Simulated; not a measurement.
# Pd4Br8Na4, PBE +U: a self-consistent calculation at fixed positions

Program: an electronic-structure code (development build), plane waves with its own PAW datasets. The cell is a known structure type with other elements put in, then strained and with its atoms displaced. It was generated, and needn't be a real material.

## Input

Lengths are in Å, energies in eV and positions fractional. Keys for the starting density, mixing and convergence are left out.

```yaml
crystal:
  lattice:
    - [7.226285, -0.04252, 0.028946]
    - [-0.050931, 8.415364, 0.005217]
    - [-1.798945, 0.014785, 6.651901]
  atoms:
    - { symbol: Pd, position: [0.188529, 0.640811, 0.981271] }
    - { symbol: Pd, position: [0.776747, 0.130696, 0.514478] }
    - { symbol: Pd, position: [0.816517, 0.365237, 0.995806] }
    - { symbol: Pd, position: [0.18575, 0.838947, 0.470198] }
    - { symbol: Br, position: [0.365217, 0.826363, 0.209531] }
    - { symbol: Br, position: [0.544114, 0.338932, 0.255131] }
    - { symbol: Br, position: [0.628575, 0.191882, 0.778109] }
    - { symbol: Br, position: [0.400927, 0.688674, 0.790349] }
    - { symbol: Na, position: [0.287311, 0.384959, 0.522816] }
    - { symbol: Na, position: [0.743868, 0.877662, 0.043621] }
    - { symbol: Na, position: [0.714236, 0.641925, 0.532972] }
    - { symbol: Na, position: [0.242437, 0.113794, 0.969702] }
    - { symbol: Br, position: [0.969406, 0.577149, 0.252393] }
    - { symbol: Br, position: [0.999571, 0.071563, 0.27905] }
    - { symbol: Br, position: [0.009882, 0.419763, 0.782524] }
    - { symbol: Br, position: [0.972529, 0.909545, 0.743736] }
kpoints:
  mp_grid: { grid: [3, 2, 3], shift: [0.5, 0.5, 0.0] }
magnetization:
  spin_polarized: false
scf:
  occupations: { method: fermi_dirac }
  lower_state_search: "off"
hamiltonian:
  pseudopotentials: { kind: paw }
  xc: pbe
  hubbard:
    projectors: all-electron-ortho-atomic
    sites: [{ species: Pd, l: d, u_eff: 2.04 }]
basis:
  ecutwfc: 420
```

## Result

- Free energy: -56109.7279 eV per cell, -3506.8580 eV per atom (its zero depends on the PAW datasets)
- Energy extrapolated to zero smearing: -56109.5451 eV per cell
- Valence electrons: 164
- k-points at the start of the run: 9
- Spin: not polarised

Electrons near each atom are the smooth valence density's integral over a sphere (radii in Å: Pd 1.40, Br 1.40, Na 1.40). The spheres may overlap, only waves up to 11 Å⁻¹ are summed, and the values aren't ionic charges.

| Atom | Electrons |
|---|---|
| Pd 1 | 17.50 |
| Pd 2 | 17.23 |
| Pd 3 | 17.49 |
| Pd 4 | 17.24 |
| Br 5 | 6.26 |
| Br 6 | 6.04 |
| Br 7 | 6.35 |
| Br 8 | 6.25 |
| Na 9 | 8.17 |
| Na 10 | 8.23 |
| Na 11 | 8.15 |
| Na 12 | 8.20 |
| Br 13 | 6.12 |
| Br 14 | 6.14 |
| Br 15 | 6.30 |
| Br 16 | 6.12 |

Eigenvalues of the Hubbard occupation matrices (for one spin):

- Pd 1 4d: 0.72 0.96 0.98 0.99 0.99
- Pd 2 4d: 0.75 0.97 0.99 0.99 1.00
- Pd 3 4d: 0.74 0.97 0.98 0.99 0.99
- Pd 4 4d: 0.81 0.96 0.99 0.99 0.99

Long-wave Fourier components of the smooth valence density, as its integral over the cell times exp(-iG·r), in electrons:

| h k l | d, Å | Re | Im |
|---|---|---|---|
| 0 1 0 | 8.415 | -1.23 | 4.42 |
| 1 0 0 | 6.983 | 23.5 | 0.74 |
| 0 0 1 | 6.659 | 3.59 | 2.74 |
| 1 0 -1 | 5.590 | 6.93 | -2.88 |
| 1 -1 0 | 5.404 | -32.7 | -0.26 |
| 1 1 0 | 5.344 | 34.8 | 6.86 |
| 0 1 1 | 5.225 | -13.9 | -4.42 |
| 0 1 -1 | 5.218 | -22.3 | 3.37 |
| 1 -1 -1 | 4.678 | -8.52 | 2.47 |
| 1 1 -1 | 4.635 | -11.0 | -8.21 |
| 1 0 1 | 4.298 | 2.46 | -2.18 |
| 0 2 0 | 4.207 | -12.5 | 1.28 |
| 1 -1 1 | 3.837 | -23.3 | -0.83 |
| 1 1 1 | 3.819 | -17.6 | -9.59 |

This state isn't known to be the ground state.
